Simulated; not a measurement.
# Li4Sn2Cu2, PBE: a self-consistent calculation at fixed positions

Program: an electronic-structure code (development build), plane waves with its own PAW datasets. The cell is strained, with displaced atoms. It was generated, and needn't be a real material.

## Input

Lengths are in Å, energies in eV and positions fractional. Keys for the starting density, mixing and convergence are left out.

```yaml
crystal:
  lattice:
    - [-3.145765, 6.30336, 3.144466]
    - [3.142525, -0.002973, 3.147172]
    - [3.14434, 3.153362, -0.004789]
  atoms:
    - { symbol: Li, position: [0.239536, 0.719161, 0.532369] }
    - { symbol: Li, position: [0.760467, 0.204029, 0.559683] }
    - { symbol: Sn, position: [0.031593, 0.04339, 0.983096] }
    - { symbol: Sn, position: [0.51797, 0.635379, 0.847879] }
    - { symbol: Cu, position: [0.357343, 0.061953, 0.768903] }
    - { symbol: Cu, position: [0.890756, 0.630357, 0.811767] }
    - { symbol: Li, position: [0.119321, 0.44751, 0.174377] }
    - { symbol: Li, position: [0.644507, 0.881852, 0.234927] }
kpoints:
  mp_grid: { grid: [3, 5, 5], shift: [0.5, 0.5, 0.0] }
magnetization:
  spin_polarized: false
scf:
  occupations: { method: gaussian, width: 0.0788 }
  lower_state_search: "off"
hamiltonian:
  pseudopotentials: { kind: paw }
  xc: pbe
basis:
  ecutwfc: 420
```

## Result

- Free energy: -26117.8152 eV per cell, -3264.7269 eV per atom (its zero depends on the PAW datasets)
- Energy extrapolated to zero smearing: -26117.8111 eV per cell
- Valence electrons: 78
- k-points at the start of the run: 38
- Spin: not polarised

Electrons near each atom are the smooth valence density's integral over a sphere (radii in Å: Li 1.40, Sn 1.40, Cu 1.40). The spheres may overlap, only waves up to 11 Å⁻¹ are summed, and the values aren't ionic charges.

| Atom | Electrons |
|---|---|
| Li 1 | 2.91 |
| Li 2 | 2.82 |
| Sn 3 | 12.50 |
| Sn 4 | 12.51 |
| Cu 5 | 18.82 |
| Cu 6 | 18.49 |
| Li 7 | 3.06 |
| Li 8 | 2.99 |

Long-wave Fourier components of the smooth valence density, as the integral over the cell of the density times exp(-iG·r), in electrons:

| h k l | d, Å | Re | Im |
|---|---|---|---|
| 1 0 0 | 7.270 | 3.20 | -3.44 |
| 1 0 1 | 3.804 | 10.1 | -4.72 |
| 0 1 0 | 3.799 | 6.58 | 11.2 |
| 0 1 1 | 3.792 | -7.06 | 5.67 |
| 0 0 1 | 3.640 | 19.9 | 36.2 |
| 1 -1 0 | 3.637 | 6.16 | -18.8 |
| 2 0 0 | 3.635 | 13.1 | 20.9 |
| 1 1 1 | 3.632 | 12.3 | -27.3 |
| 2 0 1 | 3.153 | -12.6 | 8.16 |
| 1 1 0 | 3.149 | -15.2 | -14.1 |
| 1 -1 -1 | 3.144 | -12.0 | -3.87 |
| 1 0 -1 | 2.890 | 4.48 | 4.92 |
| 2 -1 0 | 2.890 | -0.12 | -4.53 |
| 2 1 1 | 2.888 | -13.5 | -12.9 |

This state isn't known to be the ground state.
